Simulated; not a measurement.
# Au3Ga3La3, a composed functional: a self-consistent calculation at fixed positions

Program: an electronic-structure code (development build), plane waves with its own PAW datasets. The cell is a known structure type with other elements put in, at an estimated volume. It was generated, and needn't be a real material.

## Input

Lengths are in Å, energies in eV and positions fractional. Keys for the starting density, mixing and convergence are left out.

```yaml
crystal:
  lattice:
    - [7.567095, 0.0, 0.0]
    - [-3.783547, 6.553298, 0.0]
    - [0.0, 0.0, 4.225704]
  atoms:
    - { symbol: Au, position: [0.0, 0.0, 0.5] }
    - { symbol: Ga, position: [0.245, 0.0, 0.0] }
    - { symbol: Ga, position: [0.755, 0.755, 0.0] }
    - { symbol: Ga, position: [0.0, 0.245, 0.0] }
    - { symbol: Au, position: [0.3333, 0.6667, 0.0] }
    - { symbol: Au, position: [0.6667, 0.3333, 0.0] }
    - { symbol: La, position: [0.585, 0.0, 0.5] }
    - { symbol: La, position: [0.415, 0.415, 0.5] }
    - { symbol: La, position: [0.0, 0.585, 0.5] }
kpoints:
  mp_grid: { grid: [3, 3, 4], shift: [0.0, 0.0, 0.0] }
magnetization:
  spin_polarized: false
scf:
  occupations: { method: methfessel_paxton, width: 0.0152 }
  lower_state_search: "off"
hamiltonian:
  pseudopotentials: { kind: paw }
  xc: { exchange: { rpw86: 0.63, slater: 0.37 }, correlation: pbe }
basis:
  ecutwfc: 420
```

## Result

- Free energy: -69062.7998 eV per cell, -7673.6444 eV per atom (its zero depends on the PAW datasets)
- Energy extrapolated to zero smearing: -69062.7994 eV per cell
- Valence electrons: 129
- k-points at the start of the run: 12
- Spin: not polarised

Electrons near each atom are the smooth valence density's integral over a sphere (radii in Å: Au 1.40, Ga 1.40, La 1.40). The spheres may overlap, only waves up to 11 Å⁻¹ are summed, and the values aren't ionic charges.

| Atom | Electrons |
|---|---|
| Au 1 | 17.86 |
| Ga 2 | 11.93 |
| Ga 3 | 11.93 |
| Ga 4 | 11.93 |
| Au 5 | 17.93 |
| Au 6 | 17.93 |
| La 7 | 8.21 |
| La 8 | 8.21 |
| La 9 | 8.21 |

Long-wave Fourier components of the smooth valence density, as the integral over the cell of the density times exp(-iG·r), in electrons:

| h k l | d, Å | Re | Im |
|---|---|---|---|
| 0 1 0 | 6.553 | 6.42 | 0.00 |
| 1 0 0 | 6.553 | 6.42 | 0.00 |
| 1 -1 0 | 6.553 | 6.41 | 0.00 |
| 0 0 1 | 4.226 | 27.7 | 0.00 |
| 1 1 0 | 3.784 | 25.2 | -9.15 |
| 1 -2 0 | 3.784 | 25.2 | -9.15 |
| 2 -1 0 | 3.784 | 25.2 | 9.15 |
| 0 1 1 | 3.551 | -12.5 | 0.00 |
| 0 1 -1 | 3.551 | -12.5 | 0.00 |
| 1 0 1 | 3.551 | -12.5 | 0.00 |
| 1 0 -1 | 3.551 | -12.5 | 0.00 |
| 1 -1 1 | 3.551 | -12.5 | 0.00 |
| 1 -1 -1 | 3.551 | -12.5 | 0.00 |
| 0 2 0 | 3.277 | -0.56 | 0.00 |

This state isn't known to be the ground state.
